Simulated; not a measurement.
# MoS2, a composed functional: a self-consistent calculation at fixed positions

Program: an electronic-structure code (development build), plane waves with its own PAW datasets. The cell matches entry 9007661 of the Crystallography Open Database, at 0.995 times its volume per atom.

## Input

Lengths are in Å, energies in eV and positions fractional. Keys for the starting density, mixing and convergence are left out.

```yaml
crystal:
  lattice:
    - [1.5787627, 0.91149962, 6.11273158]
    - [-1.5787627, 0.91149962, 6.11273158]
    - [0.0, -1.82299923, 6.11273158]
  atoms:
    - { symbol: Mo, position: [0.0, 0.0, 0.0] }
    - { symbol: S, position: [0.2516, 0.2516, 0.2516] }
    - { symbol: S, position: [0.4151, 0.4151, 0.4151] }
kpoints:
  mp_grid: { grid: [7, 7, 7], shift: [0.5, 0.5, 0.5] }
magnetization:
  spin_polarized: false
scf:
  occupations: { method: fermi_dirac }
  lower_state_search: "off"
hamiltonian:
  pseudopotentials: { kind: paw }
  xc: { exchange: { rpw86: 0.76, pbe: 0.24 }, correlation: lda }
basis:
  ecutwfc: 420
```

## Result

- Free energy: -6894.7771 eV per cell, -2298.2590 eV per atom (its zero depends on the PAW datasets)
- Energy extrapolated to zero smearing: -6894.7768 eV per cell
- Valence electrons: 26
- k-points at the start of the run: 44
- Spin: not polarised

Electrons near each atom are the smooth valence density's integral over a sphere (radii in Å: Mo 1.40, S 1.32). The spheres may overlap, only waves up to 11 Å⁻¹ are summed, and the values aren't ionic charges.

| Atom | Electrons |
|---|---|
| Mo 1 | 13.11 |
| S 2 | 5.63 |
| S 3 | 5.63 |

Long-wave Fourier components of the smooth valence density, as its integral over the cell times exp(-iG·r), in electrons:

| h k l | d, Å | Re | Im |
|---|---|---|---|
| 1 1 1 | 6.113 | 12.1 | 0.00 |
| 2 2 2 | 3.056 | 2.48 | 0.00 |
| 0 1 0 | 2.705 | 4.99 | -3.37 |
| 1 0 0 | 2.705 | 4.99 | -3.37 |
| 0 0 1 | 2.705 | 4.99 | -3.37 |
| 0 1 1 | 2.620 | 5.57 | 1.87 |
| 1 0 1 | 2.620 | 5.57 | 1.87 |
| 1 1 0 | 2.620 | 5.57 | 1.87 |
| 1 2 1 | 2.349 | 6.39 | 1.24 |
| 2 1 1 | 2.349 | 6.39 | 1.24 |
| 1 1 2 | 2.349 | 6.39 | 1.24 |
| 1 2 2 | 2.192 | 6.12 | -1.80 |
| 2 2 1 | 2.192 | 6.12 | -1.80 |
| 2 1 2 | 2.192 | 6.12 | -1.80 |

This state isn't known to be the ground state.
